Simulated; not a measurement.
# Ni4C2, r2SCAN: a self-consistent calculation at fixed positions

Program: an electronic-structure code (development build), plane waves with its own PAW datasets. The cell is a known structure type with other elements put in, at an estimated volume. It was generated, and needn't be a real material.

## Input

Lengths are in Å, energies in eV and positions fractional. Keys for the starting density, mixing and convergence are left out.

```yaml
crystal:
  lattice:
    - [2.861046, 0.0, 0.0]
    - [0.0, 4.391467, 0.0]
    - [0.0, 0.0, 4.316605]
  atoms:
    - { symbol: Ni, position: [0.0, 0.347, 0.258] }
    - { symbol: Ni, position: [0.5, 0.153, 0.758] }
    - { symbol: Ni, position: [0.0, 0.653, 0.742] }
    - { symbol: Ni, position: [0.5, 0.847, 0.242] }
    - { symbol: C, position: [0.0, 0.0, 0.0] }
    - { symbol: C, position: [0.5, 0.5, 0.5] }
kpoints:
  mp_grid: { grid: [6, 4, 4], shift: [0.5, 0.0, 0.5] }
magnetization:
  spin_polarized: false
scf:
  occupations: { method: fermi_dirac }
  lower_state_search: "off"
hamiltonian:
  pseudopotentials: { kind: paw }
  xc: r2scan
basis:
  ecutwfc: 500
```

## Result

- Free energy: -23883.2638 eV per cell, -3980.5440 eV per atom (its zero depends on the PAW datasets)
- Energy extrapolated to zero smearing: -23883.2300 eV per cell
- Valence electrons: 80
- k-points at the start of the run: 18
- Spin: not polarised

Electrons near each atom are the smooth valence density's integral over a sphere (radii in Å: Ni 1.38, C 1.06). The spheres may overlap, only waves up to 11 Å⁻¹ are summed, and the values aren't ionic charges.

| Atom | Electrons |
|---|---|
| Ni 1 | 18.56 |
| Ni 2 | 18.56 |
| Ni 3 | 18.56 |
| Ni 4 | 18.56 |
| C 5 | 4.23 |
| C 6 | 4.23 |

Long-wave Fourier components of the smooth valence density, as its integral over the cell times exp(-iG·r), in electrons:

| h k l | d, Å | Re | Im |
|---|---|---|---|
| 0 1 1 | 3.078 | 6.32 | 0.00 |
| 0 1 -1 | 3.078 | 6.32 | 0.00 |
| 1 1 0 | 2.397 | -24.0 | 0.00 |
| 1 -1 0 | 2.397 | -24.0 | 0.00 |
| 1 0 1 | 2.385 | 1.02 | 0.00 |
| 1 0 -1 | 2.385 | 1.02 | 0.00 |
| 0 2 0 | 2.196 | -12.6 | 0.00 |
| 0 0 2 | 2.158 | -41.4 | 0.00 |
| 1 1 1 | 2.096 | -35.7 | 0.00 |
| 1 1 -1 | 2.096 | 35.7 | 0.00 |
| 1 -1 1 | 2.096 | 35.7 | 0.00 |
| 1 -1 -1 | 2.096 | -35.7 | 0.00 |
| 0 2 1 | 1.957 | 38.5 | 0.00 |
| 0 2 -1 | 1.957 | -38.5 | 0.00 |

This state isn't known to be the ground state.
